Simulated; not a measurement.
# Hg2Au2Se4Cs2, PBE: a self-consistent calculation at fixed positions

Program: an electronic-structure code (development build), plane waves with its own PAW datasets. The cell is a known structure type with other elements put in, then strained and with its atoms displaced. It was generated, and needn't be a real material.

## Input

Lengths are in Å, energies in eV and positions fractional. Keys for the starting density, mixing and convergence are left out.

```yaml
crystal:
  lattice:
    - [6.921136, 0.131159, -0.018328]
    - [3.320559, -7.130737, -0.159031]
    - [0.016807, -0.128741, -5.933354]
  atoms:
    - { symbol: Hg, position: [0.769217, 0.982011, 0.499532] }
    - { symbol: Hg, position: [0.254949, 0.984693, 0.504429] }
    - { symbol: Au, position: [0.503663, 0.993946, 0.003051] }
    - { symbol: Au, position: [0.996395, 0.998661, 0.026959] }
    - { symbol: Se, position: [0.619823, 0.778398, 0.7094] }
    - { symbol: Se, position: [0.885407, 0.225374, 0.700573] }
    - { symbol: Se, position: [0.399323, 0.208597, 0.285121] }
    - { symbol: Se, position: [0.119178, 0.775089, 0.302689] }
    - { symbol: Cs, position: [0.237842, 0.495954, 0.761461] }
    - { symbol: Cs, position: [0.759387, 0.491682, 0.213842] }
kpoints:
  mp_grid: { grid: [3, 3, 3], shift: [0.5, 0.0, 0.0] }
magnetization:
  spin_polarized: false
scf:
  occupations: { method: fermi_dirac }
  lower_state_search: "off"
hamiltonian:
  pseudopotentials: { kind: paw }
  xc: pbe
basis:
  ecutwfc: 420
```

## Result

- Free energy: -87147.8055 eV per cell, -8714.7805 eV per atom (its zero depends on the PAW datasets)
- Energy extrapolated to zero smearing: -87147.8054 eV per cell
- Valence electrons: 160
- k-points at the start of the run: 14
- Spin: not polarised

Electrons near each atom are the smooth valence density's integral over a sphere (radii in Å: Hg 1.40, Au 1.40, Se 1.40, Cs 1.40). The spheres may overlap, only waves up to 11 Å⁻¹ are summed, and the values aren't ionic charges.

| Atom | Electrons |
|---|---|
| Hg 1 | 18.68 |
| Hg 2 | 18.65 |
| Au 3 | 17.97 |
| Au 4 | 18.01 |
| Se 5 | 15.21 |
| Se 6 | 15.07 |
| Se 7 | 15.19 |
| Se 8 | 15.36 |
| Cs 9 | 6.69 |
| Cs 10 | 6.69 |

Long-wave Fourier components of the smooth valence density, as its integral over the cell times exp(-iG·r), in electrons:

| h k l | d, Å | Re | Im |
|---|---|---|---|
| 0 1 0 | 7.187 | 67.7 | 4.25 |
| 1 0 0 | 6.329 | 1.74 | 1.71 |
| 1 1 0 | 6.141 | 0.16 | 0.34 |
| 0 0 1 | 5.929 | -15.8 | -2.54 |
| 0 1 1 | 4.673 | -6.30 | -7.19 |
| 0 1 -1 | 4.481 | -5.36 | 0.23 |
| 1 0 -1 | 4.355 | 19.5 | 2.00 |
| 1 1 1 | 4.318 | 18.9 | -3.52 |
| 1 0 1 | 4.300 | -25.4 | 0.49 |
| 1 1 -1 | 4.215 | -24.8 | 2.56 |
| 1 -1 0 | 4.012 | -1.52 | -0.19 |
| 1 2 0 | 3.870 | -0.68 | 0.40 |
| 0 2 0 | 3.594 | 17.7 | 6.07 |
| 2 1 0 | 3.459 | 53.4 | -0.26 |

This state isn't known to be the ground state.
